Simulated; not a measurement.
# Cl4Ba4H4, PBE: a self-consistent calculation at fixed positions

Program: an electronic-structure code (development build), plane waves with its own PAW datasets. The cell is a slab in vacuum. It was generated, and needn't be a real material.

## Input

Lengths are in Å, energies in eV and positions fractional. Keys for the starting density, mixing and convergence are left out.

```yaml
crystal:
  lattice:
    - [4.465209, 0.0, 0.0]
    - [0.031309, 7.116897, 0.0]
    - [0.0, 0.0, 24.00335743]
  atoms:
    - { symbol: Cl, position: [0.206181, 0.648865, 0.36344017] }
    - { symbol: Cl, position: [0.29164, 0.613255, 0.53619744] }
    - { symbol: Cl, position: [0.7849, 0.327668, 0.4476701] }
    - { symbol: Cl, position: [0.842951, 0.287846, 0.64588287] }
    - { symbol: Ba, position: [0.25907, 0.180583, 0.36189674] }
    - { symbol: Ba, position: [0.26395, 0.162398, 0.54139623] }
    - { symbol: Ba, position: [0.758699, 0.755997, 0.44210917] }
    - { symbol: Ba, position: [0.783888, 0.760608, 0.63188211] }
    - { symbol: H, position: [0.271224, 0.952106, 0.44970692] }
    - { symbol: H, position: [0.291992, 0.96337, 0.64192784] }
    - { symbol: H, position: [0.77683, 0.995559, 0.35411713] }
    - { symbol: H, position: [0.819364, 0.002559, 0.5356226] }
kpoints:
  mp_grid: { grid: [4, 3, 1], shift: [0.0, 0.5, 0.0] }
magnetization:
  spin_polarized: false
scf:
  occupations: { method: gaussian, width: 0.1311 }
  lower_state_search: "off"
hamiltonian:
  pseudopotentials: { kind: paw }
  xc: pbe
efield:
  axis: 3
  dipole_correction: true
basis:
  ecutwfc: 420
```

## Result

- Free energy: -28196.3364 eV per cell, -2349.6947 eV per atom (its zero depends on the PAW datasets)
- Energy extrapolated to zero smearing: -28196.3364 eV per cell
- Valence electrons: 72
- k-points at the start of the run: 7
- Spin: not polarised

Electrons near each atom are the smooth valence density's integral over a sphere (radii in Å: Cl 1.28, Ba 1.40, H 0.66). The spheres may overlap, only waves up to 11 Å⁻¹ are summed, and the values aren't ionic charges.

| Atom | Electrons |
|---|---|
| Cl 1 | 6.23 |
| Cl 2 | 6.22 |
| Cl 3 | 6.24 |
| Cl 4 | 6.17 |
| Ba 5 | 7.32 |
| Ba 6 | 7.35 |
| Ba 7 | 7.37 |
| Ba 8 | 7.29 |
| H 9 | 0.65 |
| H 10 | 0.61 |
| H 11 | 0.63 |
| H 12 | 0.65 |

Long-wave Fourier components of the smooth valence density, as the integral over the cell of the density times exp(-iG·r), in electrons:

| h k l | d, Å | Re | Im |
|---|---|---|---|
| 0 0 1 | 24.003 | -56.9 | -1.72 |
| 0 0 2 | 12.002 | 22.5 | 2.94 |
| 0 0 3 | 8.001 | 7.33 | -3.22 |
| 0 1 0 | 7.117 | -0.48 | -0.12 |
| 0 1 1 | 6.823 | 0.52 | -0.04 |
| 0 1 -1 | 6.823 | 0.92 | -0.59 |
| 0 1 2 | 6.122 | -1.15 | -0.04 |
| 0 1 -2 | 6.122 | -1.22 | 1.81 |
| 0 0 4 | 6.001 | -16.3 | 2.33 |
| 0 1 3 | 5.318 | 2.13 | 1.40 |
| 0 1 -3 | 5.318 | 0.61 | -2.10 |
| 0 0 5 | 4.801 | 6.58 | -0.49 |
| 0 1 4 | 4.588 | -3.04 | -3.50 |
| 0 1 -4 | 4.588 | 1.06 | 0.72 |

This state isn't known to be the ground state.
